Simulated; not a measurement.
# Cu2F4, PBE0: a self-consistent calculation at fixed positions

Program: an electronic-structure code (development build), plane waves with its own PAW datasets. The cell is a known structure type with other elements put in, at an estimated volume. It was generated, and needn't be a real material.

## Input

Lengths are in Å, energies in eV and positions fractional. Keys for the starting density, mixing and convergence are left out.

```yaml
crystal:
  lattice:
    - [4.821794, 0.0, 0.0]
    - [0.0, 4.821794, 0.0]
    - [0.0, 0.0, 3.274851]
  atoms:
    - { symbol: Cu, position: [0.0, 0.0, 0.0], spin: 1.0 }
    - { symbol: Cu, position: [0.5, 0.5, 0.5], spin: -1.0 }
    - { symbol: F, position: [0.305, 0.305, 0.0] }
    - { symbol: F, position: [0.195, 0.805, 0.5] }
    - { symbol: F, position: [0.695, 0.695, 0.0] }
    - { symbol: F, position: [0.805, 0.195, 0.5] }
kpoints:
  mp_grid: { grid: [4, 4, 6], shift: [0, 0, 0] }
magnetization:
  spin_polarized: true
scf:
  occupations: { method: fermi_dirac, width: 0.1166 }
hamiltonian:
  pseudopotentials: { kind: paw }
  xc: pbe0
basis:
  ecutwfc: 420
```

## Result

- Free energy: -16480.4091 eV per cell, -2746.7349 eV per atom (its zero depends on the PAW datasets)
- Energy extrapolated to zero smearing: -16480.4091 eV per cell
- Valence electrons: 66
- k-points at the start of the run: 28
- Spin: collinear
- Total spin moment of the cell: about 0.0 μB

Electrons near each atom are the smooth valence density's integral over a sphere (radii in Å: Cu 1.40, F 0.96). The spheres may overlap, only waves up to 11 Å⁻¹ are summed, and the values aren't ionic charges. The spin moments are the program's own, from other spheres that don't overlap.

| Atom | Electrons | Spin moment, μB |
|---|---|---|
| Cu 1 | 18.19 | 0.86 |
| Cu 2 | 18.19 | -0.86 |
| F 3 | 6.75 | 0.02 |
| F 4 | 6.75 | -0.02 |
| F 5 | 6.75 | 0.02 |
| F 6 | 6.75 | -0.02 |

Long-wave Fourier components of the smooth valence density, as its integral over the cell times exp(-iG·r), in electrons:

| h k l | d, Å | Re | Im |
|---|---|---|---|
| 1 1 0 | 3.409 | 32.7 | 0.00 |
| 1 -1 0 | 3.409 | 32.7 | 0.00 |
| 0 1 1 | 2.709 | 20.3 | 0.00 |
| 0 1 -1 | 2.709 | 20.3 | 0.00 |
| 1 0 1 | 2.709 | 20.3 | 0.00 |
| 1 0 -1 | 2.709 | 20.3 | 0.00 |
| 0 2 0 | 2.411 | 11.1 | 0.00 |
| 2 0 0 | 2.411 | 11.1 | 0.00 |
| 1 1 1 | 2.362 | -16.6 | 0.00 |
| 1 1 -1 | 2.362 | -16.6 | 0.00 |
| 1 -1 1 | 2.362 | 16.6 | 0.00 |
| 1 -1 -1 | 2.362 | 16.6 | 0.00 |
| 1 2 0 | 2.156 | 10.5 | 0.00 |
| 1 -2 0 | 2.156 | -10.5 | 0.00 |

This state isn't known to be the ground state.
